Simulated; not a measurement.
# Cl11IHf2Fe2, a composed functional: a self-consistent calculation at fixed positions

Program: an electronic-structure code (development build), plane waves with its own PAW datasets. The cell is a crystal's, with a point defect. It was generated, and needn't be a real material.

## Input

Lengths are in Å, energies in eV and positions fractional. Keys for the starting density, mixing and convergence are left out.

```yaml
crystal:
  lattice:
    - [3.152677, 5.442818, 0.001251]
    - [-3.153765, 5.443446, 0.024969]
    - [-0.044528, 0.028421, 11.701062]
  atoms:
    - { symbol: Cl, position: [0.36193, 0.920717, 0.61334] }
    - { symbol: Cl, position: [0.733908, 0.311299, 0.634475] }
    - { symbol: I, position: [0.900497, 0.722824, 0.601805] }
    - { symbol: Cl, position: [0.589993, 0.056436, 0.869174] }
    - { symbol: Cl, position: [0.968859, 0.326386, 0.872999] }
    - { symbol: Cl, position: [0.321443, 0.682275, 0.879112] }
    - { symbol: Cl, position: [0.61129, 0.028536, 0.375933] }
    - { symbol: Cl, position: [0.307956, 0.690715, 0.371294] }
    - { symbol: Cl, position: [0.070766, 0.264238, 0.378014] }
    - { symbol: Cl, position: [0.288396, 0.03039, 0.123638] }
    - { symbol: Cl, position: [0.004479, 0.687282, 0.098573] }
    - { symbol: Cl, position: [0.627767, 0.316974, 0.126235] }
    - { symbol: Hf, position: [0.656343, 0.660206, 0.760456] }
    - { symbol: Hf, position: [0.359686, 0.313826, 0.249392] }
    - { symbol: Fe, position: [0.963067, 0.004159, 0.740775] }
    - { symbol: Fe, position: [0.04753, 0.93552, 0.244465] }
kpoints:
  mp_grid: { grid: [4, 4, 2], shift: [0.0, 0.0, 0.0] }
magnetization:
  spin_polarized: false
scf:
  occupations: { method: cold, width: 0.2903 }
  lower_state_search: "off"
hamiltonian:
  pseudopotentials: { kind: paw }
  xc:
    exchange: { pbe: { weight: 1.0, kappa: 1.246, mu: 0.1511 } }
    correlation: lda
basis:
  ecutwfc: 420
```

## Result

- Free energy: -59846.4011 eV per cell, -3740.4001 eV per atom (its zero depends on the PAW datasets)
- Energy extrapolated to zero smearing: -59846.5013 eV per cell
- Valence electrons: 178
- k-points at the start of the run: 20
- Spin: not polarised

Electrons near each atom are the smooth valence density's integral over a sphere (radii in Å: Cl 1.28, I 1.40, Hf 1.40, Fe 1.40). The spheres may overlap, only waves up to 11 Å⁻¹ are summed, and the values aren't ionic charges.

| Atom | Electrons |
|---|---|
| Cl 1 | 6.27 |
| Cl 2 | 6.38 |
| I 3 | 15.29 |
| Cl 4 | 6.19 |
| Cl 5 | 6.27 |
| Cl 6 | 6.25 |
| Cl 7 | 6.35 |
| Cl 8 | 6.31 |
| Cl 9 | 6.27 |
| Cl 10 | 6.25 |
| Cl 11 | 6.19 |
| Cl 12 | 6.34 |
| Hf 13 | 24.01 |
| Hf 14 | 24.09 |
| Fe 15 | 15.44 |
| Fe 16 | 15.39 |

Long-wave Fourier components of the smooth valence density, as its integral over the cell times exp(-iG·r), in electrons:

| h k l | d, Å | Re | Im |
|---|---|---|---|
| 0 0 1 | 11.701 | -6.36 | 5.84 |
| 0 0 2 | 5.850 | -67.9 | -7.58 |
| 0 1 0 | 5.457 | 11.4 | 10.8 |
| 1 0 0 | 5.456 | 5.36 | 3.33 |
| 1 1 0 | 5.443 | 3.31 | 7.11 |
| 0 1 1 | 4.963 | -42.1 | -12.4 |
| 1 0 -1 | 4.953 | 44.9 | -11.4 |
| 1 1 1 | 4.944 | 43.7 | -4.31 |
| 1 0 1 | 4.937 | -58.0 | 0.79 |
| 0 1 -1 | 4.929 | 36.1 | -3.80 |
| 1 1 -1 | 4.926 | -31.6 | -0.53 |
| 0 1 2 | 4.009 | 2.63 | 0.60 |
| 1 0 -2 | 3.998 | -5.36 | 12.6 |
| 1 1 2 | 3.995 | -3.52 | 0.06 |

This state isn't known to be the ground state.
